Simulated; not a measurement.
# HfO4H4, a composed functional: a self-consistent calculation at fixed positions

Program: an electronic-structure code (development build), plane waves with its own PAW datasets. The system is an isolated atom, molecule or cluster in a periodic box.

## Input

Lengths are in Å, energies in eV and positions fractional. Keys for the starting density, mixing and convergence are left out.

```yaml
crystal:
  lattice:
    - [11.937752, 0.0, 0.0]
    - [0.0, 12.471207, 0.0]
    - [0.0, 0.0, 12.435954]
  atoms:
    - { symbol: Hf, position: [0.572774479, 0.499475723, 0.467044385] }
    - { symbol: O, position: [0.61116977, 0.645095203, 0.362429525] }
    - { symbol: H, position: [0.552210819, 0.674303332, 0.328582705] }
    - { symbol: O, position: [0.643480833, 0.534613873, 0.637391946] }
    - { symbol: H, position: [0.613670261, 0.595611335, 0.673380071] }
    - { symbol: O, position: [0.659749148, 0.350781737, 0.402303078] }
    - { symbol: H, position: [0.639794114, 0.325696668, 0.326619929] }
    - { symbol: O, position: [0.385295769, 0.472758025, 0.48049428] }
    - { symbol: H, position: [0.340250852, 0.521763962, 0.436726807] }
kpoints:
  mp_grid: { grid: [1, 1, 1], shift: [0.0, 0.0, 0.0] }
magnetization:
  spin_polarized: false
scf:
  occupations: { method: fermi_dirac }
  lower_state_search: "off"
hamiltonian:
  pseudopotentials: { kind: paw }
  xc: { exchange: { rpw86: 0.14, slater: 0.86 }, correlation: pbe }
basis:
  ecutwfc: 420
```

## Result

- Free energy: -17710.9922 eV per cell, -1967.8880 eV per atom (its zero depends on the PAW datasets)
- Energy extrapolated to zero smearing: -17710.9922 eV per cell
- Valence electrons: 54
- k-points at the start of the run: 1
- Spin: not polarised

Electrons near each atom are the smooth valence density's integral over a sphere (radii in Å: Hf 1.40, O 0.95, H 0.66). The spheres may overlap, only waves up to 11 Å⁻¹ are summed, and the values aren't ionic charges.

| Atom | Electrons |
|---|---|
| Hf 1 | 23.52 |
| O 2 | 5.77 |
| H 3 | 1.24 |
| O 4 | 5.71 |
| H 5 | 1.08 |
| O 6 | 5.65 |
| H 7 | 0.90 |
| O 8 | 5.69 |
| H 9 | 1.00 |

Long-wave Fourier components of the smooth valence density, as its integral over the cell times exp(-iG·r), in electrons:

| h k l | d, Å | Re | Im |
|---|---|---|---|
| 0 1 0 | 12.471 | -46.5 | 0.63 |
| 0 0 1 | 12.436 | -45.3 | -10.4 |
| 1 0 0 | 11.938 | -40.9 | 21.6 |
| 0 1 1 | 8.806 | 39.3 | 7.22 |
| 0 1 -1 | 8.806 | 40.6 | -5.51 |
| 1 1 0 | 8.624 | 35.2 | -18.5 |
| 1 -1 0 | 8.624 | 36.5 | -15.3 |
| 1 0 1 | 8.612 | 38.9 | -8.01 |
| 1 0 -1 | 8.612 | 30.8 | -24.4 |
| 1 1 1 | 7.087 | -33.4 | 6.43 |
| 1 1 -1 | 7.087 | -29.5 | 19.8 |
| 1 -1 1 | 7.087 | -32.2 | 8.31 |
| 1 -1 -1 | 7.087 | -30.3 | 17.0 |
| 0 2 0 | 6.236 | 30.5 | -1.30 |

This state isn't known to be the ground state.
